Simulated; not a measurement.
# Ca2H2Br2, r2SCAN: a self-consistent calculation at fixed positions

Program: an electronic-structure code (development build), plane waves with its own PAW datasets. The cell is a known structure type with other elements put in, then strained and with its atoms displaced. It was generated, and needn't be a real material.

## Input

Lengths are in Å, energies in eV and positions fractional. Keys for the starting density, mixing and convergence are left out.

```yaml
crystal:
  lattice:
    - [3.831447, -0.005407, 0.007816]
    - [-0.005407, 3.855368, -0.008875]
    - [0.017167, -0.019493, 8.446691]
  atoms:
    - { symbol: Ca, position: [0.018368, 0.497683, 0.159052] }
    - { symbol: Ca, position: [0.505893, 0.968604, 0.832472] }
    - { symbol: H, position: [0.987264, 0.986021, 0.99252] }
    - { symbol: H, position: [0.508149, 0.504165, 0.005788] }
    - { symbol: Br, position: [0.994794, 0.504666, 0.676606] }
    - { symbol: Br, position: [0.473431, 0.977811, 0.315066] }
kpoints:
  mp_grid: { grid: [5, 5, 2], shift: [0.0, 0.0, 0.0] }
magnetization:
  spin_polarized: false
scf:
  occupations: { method: fermi_dirac, width: 0.0106 }
  lower_state_search: "off"
hamiltonian:
  pseudopotentials: { kind: paw }
  xc: r2scan
basis:
  ecutwfc: 500
```

## Result

- Free energy: -9270.0275 eV per cell, -1545.0046 eV per atom (its zero depends on the PAW datasets)
- Energy extrapolated to zero smearing: -9270.0275 eV per cell
- Valence electrons: 36
- k-points at the start of the run: 26
- Spin: not polarised

Electrons near each atom are the smooth valence density's integral over a sphere (radii in Å: Ca 1.40, H 0.66, Br 1.40). The spheres may overlap, only waves up to 11 Å⁻¹ are summed, and the values aren't ionic charges.

| Atom | Electrons |
|---|---|
| Ca 1 | 8.39 |
| Ca 2 | 8.38 |
| H 3 | 0.67 |
| H 4 | 0.67 |
| Br 5 | 6.15 |
| Br 6 | 6.16 |

Long-wave Fourier components of the smooth valence density, as its integral over the cell times exp(-iG·r), in electrons:

| h k l | d, Å | Re | Im |
|---|---|---|---|
| 0 0 1 | 8.447 | 6.03 | 0.11 |
| 0 0 2 | 4.223 | -10.4 | -0.63 |
| 0 1 0 | 3.855 | -0.17 | 2.05 |
| 1 0 0 | 3.831 | 0.02 | -0.97 |
| 0 1 -1 | 3.513 | 0.61 | -3.50 |
| 0 1 1 | 3.501 | -0.94 | 4.34 |
| 1 0 1 | 3.495 | -1.44 | -3.82 |
| 1 0 -1 | 3.484 | 1.58 | 3.89 |
| 0 1 -2 | 2.854 | 0.54 | -14.3 |
| 1 0 2 | 2.843 | 0.34 | -12.7 |
| 0 1 2 | 2.841 | -1.83 | 12.7 |
| 1 0 -2 | 2.832 | 1.04 | 13.7 |
| 0 0 3 | 2.816 | -4.27 | -0.45 |
| 1 -1 0 | 2.721 | -13.2 | 1.62 |

This state isn't known to be the ground state.
